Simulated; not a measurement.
# SrAlHGa, PBE: a self-consistent calculation at fixed positions

Program: an electronic-structure code (development build), plane waves with its own PAW datasets. The cell is a known structure type with other elements put in, then strained and with its atoms displaced. It was generated, and needn't be a real material.

## Input

Lengths are in Å, energies in eV and positions fractional. Keys for the starting density, mixing and convergence are left out.

```yaml
crystal:
  lattice:
    - [4.121694, 0.090043, 0.108144]
    - [-1.982867, 3.674111, -0.110505]
    - [0.125231, -0.075459, 4.742276]
  atoms:
    - { symbol: Sr, position: [0.008832, 0.990144, 0.992116] }
    - { symbol: Al, position: [0.335742, 0.656504, 0.458739] }
    - { symbol: H, position: [0.678181, 0.34989, 0.939511] }
    - { symbol: Ga, position: [0.69162, 0.356433, 0.628535] }
kpoints:
  mp_grid: { grid: [5, 5, 4], shift: [0.0, 0.0, 0.0] }
magnetization:
  spin_polarized: false
scf:
  occupations: { method: fermi_dirac }
  lower_state_search: "off"
hamiltonian:
  pseudopotentials: { kind: paw }
  xc: pbe
basis:
  ecutwfc: 420
```

## Result

- Free energy: -7880.6899 eV per cell, -1970.1725 eV per atom (its zero depends on the PAW datasets)
- Energy extrapolated to zero smearing: -7880.6435 eV per cell
- Valence electrons: 27
- k-points at the start of the run: 51
- Spin: not polarised

Electrons near each atom are the smooth valence density's integral over a sphere (radii in Å: Sr 1.40, Al 1.40, H 0.66, Ga 1.40). The spheres may overlap, only waves up to 11 Å⁻¹ are summed, and the values aren't ionic charges.

| Atom | Electrons |
|---|---|
| Sr 1 | 8.14 |
| Al 2 | 2.13 |
| H 3 | 0.75 |
| Ga 4 | 12.51 |

Long-wave Fourier components of the smooth valence density, as its integral over the cell times exp(-iG·r), in electrons:

| h k l | d, Å | Re | Im |
|---|---|---|---|
| 0 0 1 | 4.736 | -1.43 | 8.23 |
| 0 1 0 | 3.715 | -1.59 | -7.33 |
| 1 0 0 | 3.669 | 1.22 | 8.89 |
| 1 -1 0 | 3.534 | -0.34 | -8.99 |
| 0 1 -1 | 2.971 | 2.88 | 8.20 |
| 1 0 1 | 2.946 | 0.28 | -7.25 |
| 1 -1 1 | 2.920 | 13.4 | 0.76 |
| 0 1 1 | 2.877 | 13.3 | 0.41 |
| 1 0 -1 | 2.857 | 12.7 | -2.97 |
| 1 -1 -1 | 2.752 | 1.29 | 6.92 |
| 0 0 2 | 2.368 | 3.44 | -7.13 |
| 1 1 0 | 2.164 | 10.2 | -2.24 |
| 1 -2 0 | 2.082 | 9.97 | 0.57 |
| 2 -1 0 | 2.057 | 9.74 | -1.61 |

This state isn't known to be the ground state.
